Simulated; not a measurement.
# TeICu3S3, r2SCAN: a self-consistent calculation at fixed positions

Program: an electronic-structure code (development build), plane waves with its own PAW datasets. The cell is a known structure type with other elements put in, at an estimated volume. It was generated, and needn't be a real material.

## Input

Lengths are in Å, energies in eV and positions fractional. Keys for the starting density, mixing and convergence are left out.

```yaml
crystal:
  lattice:
    - [3.782693, 2.183939, 3.563797]
    - [-3.782693, 2.183939, 3.563797]
    - [0.0, -4.367878, 3.563797]
  atoms:
    - { symbol: Te, position: [0.25, 0.25, 0.25] }
    - { symbol: I, position: [0.5691, 0.5691, 0.5691] }
    - { symbol: Cu, position: [0.7684, 0.1991, 0.7684] }
    - { symbol: Cu, position: [0.7684, 0.7684, 0.1991] }
    - { symbol: Cu, position: [0.1991, 0.7684, 0.7684] }
    - { symbol: S, position: [0.9734, 0.4641, 0.9734] }
    - { symbol: S, position: [0.9734, 0.9734, 0.4641] }
    - { symbol: S, position: [0.4641, 0.9734, 0.9734] }
kpoints:
  mp_grid: { grid: [3, 3, 3], shift: [0.5, 0.5, 0.5] }
magnetization:
  spin_polarized: false
scf:
  occupations: { method: fermi_dirac, width: 0.0159 }
  lower_state_search: "off"
hamiltonian:
  pseudopotentials: { kind: paw }
  xc: r2scan
basis:
  ecutwfc: 500
```

## Result

- Free energy: -37134.8507 eV per cell, -4641.8563 eV per atom (its zero depends on the PAW datasets)
- Energy extrapolated to zero smearing: -37134.8507 eV per cell
- Valence electrons: 108
- k-points at the start of the run: 6
- Spin: not polarised

Electrons near each atom are the smooth valence density's integral over a sphere (radii in Å: Te 1.40, I 1.40, Cu 1.40, S 1.32). The spheres may overlap, only waves up to 11 Å⁻¹ are summed, and the values aren't ionic charges.

| Atom | Electrons |
|---|---|
| Te 1 | 14.03 |
| I 2 | 15.29 |
| Cu 3 | 18.59 |
| Cu 4 | 18.59 |
| Cu 5 | 18.59 |
| S 6 | 5.37 |
| S 7 | 5.37 |
| S 8 | 5.37 |

Long-wave Fourier components of the smooth valence density, as its integral over the cell times exp(-iG·r), in electrons:

| h k l | d, Å | Re | Im |
|---|---|---|---|
| 0 1 0 | 5.586 | 1.17 | 11.4 |
| 1 0 0 | 5.586 | 1.17 | 11.4 |
| 0 0 1 | 5.586 | 1.17 | 11.4 |
| 1 1 0 | 4.142 | 9.25 | -0.97 |
| 0 1 1 | 4.142 | 9.25 | -0.97 |
| 1 0 1 | 4.142 | 9.25 | -0.97 |
| 1 -1 0 | 3.783 | 6.42 | 0.00 |
| 0 1 -1 | 3.783 | 6.42 | 0.00 |
| 1 0 -1 | 3.783 | 6.42 | 0.00 |
| 1 1 1 | 3.564 | -15.7 | 62.9 |
| 1 -1 1 | 3.132 | -16.2 | -47.6 |
| 1 -1 -1 | 3.132 | -16.2 | 47.6 |
| 1 1 -1 | 3.132 | -16.2 | -47.6 |
| 0 2 0 | 2.793 | -35.1 | -6.74 |

This state isn't known to be the ground state.
